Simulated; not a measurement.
# Ag6S8P2, a composed functional: a self-consistent calculation at fixed positions

Program: an electronic-structure code (development build), plane waves with its own PAW datasets. The cell is disordered. It was generated, and needn't be a real material.

## Input

Lengths are in Å, energies in eV and positions fractional. Keys for the starting density, mixing and convergence are left out.

```yaml
crystal:
  lattice:
    - [6.194271, 4.731169, 0.555922]
    - [-1.850945, 6.495435, -0.038487]
    - [1.797475, -0.548034, 7.681076]
  atoms:
    - { symbol: Ag, position: [0.742361, 0.206221, 0.300823] }
    - { symbol: Ag, position: [0.993177, 0.088487, 0.706268] }
    - { symbol: Ag, position: [0.964638, 0.512991, 0.125705] }
    - { symbol: Ag, position: [0.682283, 0.88187, 0.754114] }
    - { symbol: Ag, position: [0.290182, 0.493564, 0.439057] }
    - { symbol: Ag, position: [0.527773, 0.39549, 0.717771] }
    - { symbol: S, position: [0.304562, 0.610853, 0.088111] }
    - { symbol: S, position: [0.91754, 0.448964, 0.525075] }
    - { symbol: S, position: [0.45426, 0.191052, 0.092805] }
    - { symbol: S, position: [0.582379, 0.659096, 0.470707] }
    - { symbol: S, position: [0.681176, 0.395515, 0.008644] }
    - { symbol: S, position: [0.463712, 0.067076, 0.496185] }
    - { symbol: S, position: [0.004033, 0.840163, 0.371801] }
    - { symbol: S, position: [0.280276, 0.179517, 0.841477] }
    - { symbol: P, position: [0.179616, 0.099533, 0.285669] }
    - { symbol: P, position: [0.542269, 0.807699, 0.180201] }
kpoints:
  mp_grid: { grid: [3, 3, 3], shift: [0.0, 0.0, 0.5] }
magnetization:
  spin_polarized: false
scf:
  occupations: { method: cold, width: 0.016 }
  lower_state_search: "off"
hamiltonian:
  pseudopotentials: { kind: paw }
  xc: { exchange: { rpw86: 0.85, slater: 0.15 }, correlation: lyp }
basis:
  ecutwfc: 420
```

## Result

- Free energy: -54369.3624 eV per cell, -3398.0851 eV per atom (its zero depends on the PAW datasets)
- Energy extrapolated to zero smearing: -54369.3623 eV per cell
- Valence electrons: 172
- k-points at the start of the run: 14
- Spin: not polarised

Electrons near each atom are the smooth valence density's integral over a sphere (radii in Å: Ag 1.40, S 1.32, P 1.39). The spheres may overlap, only waves up to 11 Å⁻¹ are summed, and the values aren't ionic charges.

| Atom | Electrons |
|---|---|
| Ag 1 | 17.85 |
| Ag 2 | 17.79 |
| Ag 3 | 17.81 |
| Ag 4 | 17.80 |
| Ag 5 | 17.86 |
| Ag 6 | 17.85 |
| S 7 | 5.04 |
| S 8 | 5.06 |
| S 9 | 5.10 |
| S 10 | 5.09 |
| S 11 | 5.11 |
| S 12 | 5.09 |
| S 13 | 5.08 |
| S 14 | 5.02 |
| P 15 | 3.98 |
| P 16 | 4.05 |

Long-wave Fourier components of the smooth valence density, as the integral over the cell of the density times exp(-iG·r), in electrons:

| h k l | d, Å | Re | Im |
|---|---|---|---|
| 0 0 1 | 7.527 | -18.8 | 2.66 |
| 1 0 0 | 6.990 | -6.85 | 18.5 |
| 0 1 0 | 6.120 | -15.3 | -26.3 |
| 1 0 1 | 6.024 | -1.76 | -7.39 |
| 1 1 0 | 5.951 | 9.90 | 18.2 |
| 0 1 -1 | 5.396 | -1.96 | -19.4 |
| 1 1 1 | 4.696 | -15.1 | -6.97 |
| 1 1 -1 | 4.641 | -22.5 | -15.1 |
| 1 0 -1 | 4.532 | 13.2 | 19.3 |
| 0 1 1 | 4.289 | -2.09 | 25.7 |
| 1 -1 1 | 3.978 | -19.2 | 30.1 |
| 1 -1 0 | 3.889 | 3.57 | 15.5 |
| 1 0 2 | 3.781 | 4.84 | -42.9 |
| 0 0 2 | 3.764 | -30.3 | -8.69 |

This state isn't known to be the ground state.
